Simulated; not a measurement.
# YbSe, PBEsol +U: a self-consistent calculation at fixed positions

Program: an electronic-structure code (development build), plane waves with its own PAW datasets. The cell is strained, with displaced atoms. It was generated, and needn't be a real material.

## Input

Lengths are in Å, energies in eV and positions fractional. Keys for the starting density, mixing and convergence are left out.

```yaml
crystal:
  lattice:
    - [-0.004008, 3.012467, 2.93563]
    - [2.927018, 0.013603, 2.918018]
    - [2.934055, 3.001892, 0.006567]
  atoms:
    - { symbol: Yb, position: [0.002754, 0.98661, 0.992107] }
    - { symbol: Se, position: [0.514099, 0.470379, 0.497943] }
kpoints:
  mp_grid: { grid: [5, 5, 5], shift: [0.0, 0.5, 0.5] }
magnetization:
  spin_polarized: true
scf:
  occupations: { method: fermi_dirac, width: 0.0245 }
hamiltonian:
  pseudopotentials: { kind: paw }
  xc: pbesol
  hubbard:
    projectors: all-electron-ortho-atomic
    sites: [{ species: Yb, l: f, u_eff: 3.46 }]
    double_counting: amf
basis:
  ecutwfc: 420
```

## Result

- Free energy: -19104.6216 eV per cell, -9552.3108 eV per atom (its zero depends on the PAW datasets)
- Energy extrapolated to zero smearing: -19104.6209 eV per cell
- Valence electrons: 40
- k-points at the start of the run: 63
- Spin: collinear, with every site's spin moment under 0.01 μB

Electrons near each atom are the smooth valence density's integral over a sphere (radii in Å: Yb 1.40, Se 1.40). The spheres may overlap, only waves up to 11 Å⁻¹ are summed, and the values aren't ionic charges.

| Atom | Electrons |
|---|---|
| Yb 1 | 22.07 |
| Se 2 | 15.15 |

Eigenvalues of the Hubbard occupation matrices (spin up; spin down):

- Yb 1 4f: 0.98 0.98 0.98 0.99 0.99 0.99 0.99; 0.98 0.98 0.98 0.99 0.99 0.99 0.99

Long-wave Fourier components of the smooth valence density, as its integral over the cell times exp(-iG·r), in electrons:

| h k l | d, Å | Re | Im |
|---|---|---|---|
| 1 0 0 | 3.421 | 5.89 | 0.75 |
| 1 1 1 | 3.414 | 5.79 | 0.75 |
| 0 0 1 | 3.404 | 5.82 | 0.72 |
| 0 1 0 | 3.393 | 5.97 | -0.71 |
| 1 0 1 | 3.000 | 27.4 | -0.29 |
| 0 1 1 | 2.933 | 26.7 | 4.30 |
| 1 1 0 | 2.924 | 26.9 | 2.13 |
| 2 1 1 | 2.102 | 20.7 | 1.42 |
| 1 1 2 | 2.098 | 20.5 | 3.08 |
| 1 -1 0 | 2.096 | 20.3 | -3.47 |
| 0 1 -1 | 2.085 | 20.4 | 1.82 |
| 1 0 -1 | 2.074 | 20.4 | -1.64 |
| 1 2 1 | 2.067 | 19.8 | 4.80 |
| 2 0 1 | 1.805 | 3.78 | 1.29 |

This state isn't known to be the ground state.
